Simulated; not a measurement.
# Pd4As4Se4, PBE: a self-consistent calculation at fixed positions

Program: an electronic-structure code (development build), plane waves with its own PAW datasets. The cell matches entry 9012263 of the Crystallography Open Database, at 1.034 times its volume per atom.

## Input

Lengths are in Å, energies in eV and positions fractional. Keys for the starting density, mixing and convergence are left out.

```yaml
crystal:
  lattice:
    - [6.162286, 0.0, 0.0]
    - [0.0, 6.162286, 0.0]
    - [0.0, 0.0, 6.162286]
  atoms:
    - { symbol: Pd, position: [0.9939, 0.9939, 0.9939] }
    - { symbol: Pd, position: [0.5061, 0.0061, 0.4939] }
    - { symbol: Pd, position: [0.4939, 0.5061, 0.0061] }
    - { symbol: Pd, position: [0.0061, 0.4939, 0.5061] }
    - { symbol: As, position: [0.61403, 0.61403, 0.61403] }
    - { symbol: As, position: [0.88597, 0.38597, 0.11403] }
    - { symbol: As, position: [0.11403, 0.88597, 0.38597] }
    - { symbol: As, position: [0.38597, 0.11403, 0.88597] }
    - { symbol: Se, position: [0.3838, 0.3838, 0.3838] }
    - { symbol: Se, position: [0.1162, 0.6162, 0.8838] }
    - { symbol: Se, position: [0.8838, 0.1162, 0.6162] }
    - { symbol: Se, position: [0.6162, 0.8838, 0.1162] }
kpoints:
  mp_grid: { grid: [3, 3, 3], shift: [0.0, 0.0, 0.0] }
magnetization:
  spin_polarized: false
scf:
  occupations: { method: fermi_dirac }
  lower_state_search: "off"
hamiltonian:
  pseudopotentials: { kind: paw }
  xc: pbe
basis:
  ecutwfc: 420
```

## Result

- Free energy: -69196.1648 eV per cell, -5766.3471 eV per atom (its zero depends on the PAW datasets)
- Energy extrapolated to zero smearing: -69196.0580 eV per cell
- Valence electrons: 196
- k-points at the start of the run: 4
- Spin: not polarised

Electrons near each atom are the smooth valence density's integral over a sphere (radii in Å: Pd 1.40, As 1.40, Se 1.40). The spheres may overlap, only waves up to 11 Å⁻¹ are summed, and the values aren't ionic charges.

| Atom | Electrons |
|---|---|
| Pd 1 | 17.39 |
| Pd 2 | 17.39 |
| Pd 3 | 17.39 |
| Pd 4 | 17.39 |
| As 5 | 13.94 |
| As 6 | 13.94 |
| As 7 | 13.94 |
| As 8 | 13.94 |
| Se 9 | 15.10 |
| Se 10 | 15.10 |
| Se 11 | 15.10 |
| Se 12 | 15.10 |

Long-wave Fourier components of the smooth valence density, as its integral over the cell times exp(-iG·r), in electrons:

| h k l | d, Å | Re | Im |
|---|---|---|---|
| 0 1 1 | 4.357 | 0.00 | 4.14 |
| 0 1 -1 | 4.357 | 0.00 | 4.14 |
| 1 0 1 | 4.357 | 0.00 | 4.14 |
| 1 0 -1 | 4.357 | 0.00 | -4.14 |
| 1 1 0 | 4.357 | 0.00 | 4.14 |
| 1 -1 0 | 4.357 | 0.00 | 4.14 |
| 1 1 1 | 3.558 | 13.5 | 1.67 |
| 1 1 -1 | 3.558 | 13.5 | -1.67 |
| 1 -1 1 | 3.558 | 13.5 | -1.67 |
| 1 -1 -1 | 3.558 | 13.5 | 1.67 |
| 0 0 2 | 3.081 | 57.8 | 0.00 |
| 0 2 0 | 3.081 | 57.8 | 0.00 |
| 2 0 0 | 3.081 | 57.8 | 0.00 |
| 0 1 2 | 2.756 | 0.00 | 1.06 |

This state isn't known to be the ground state.
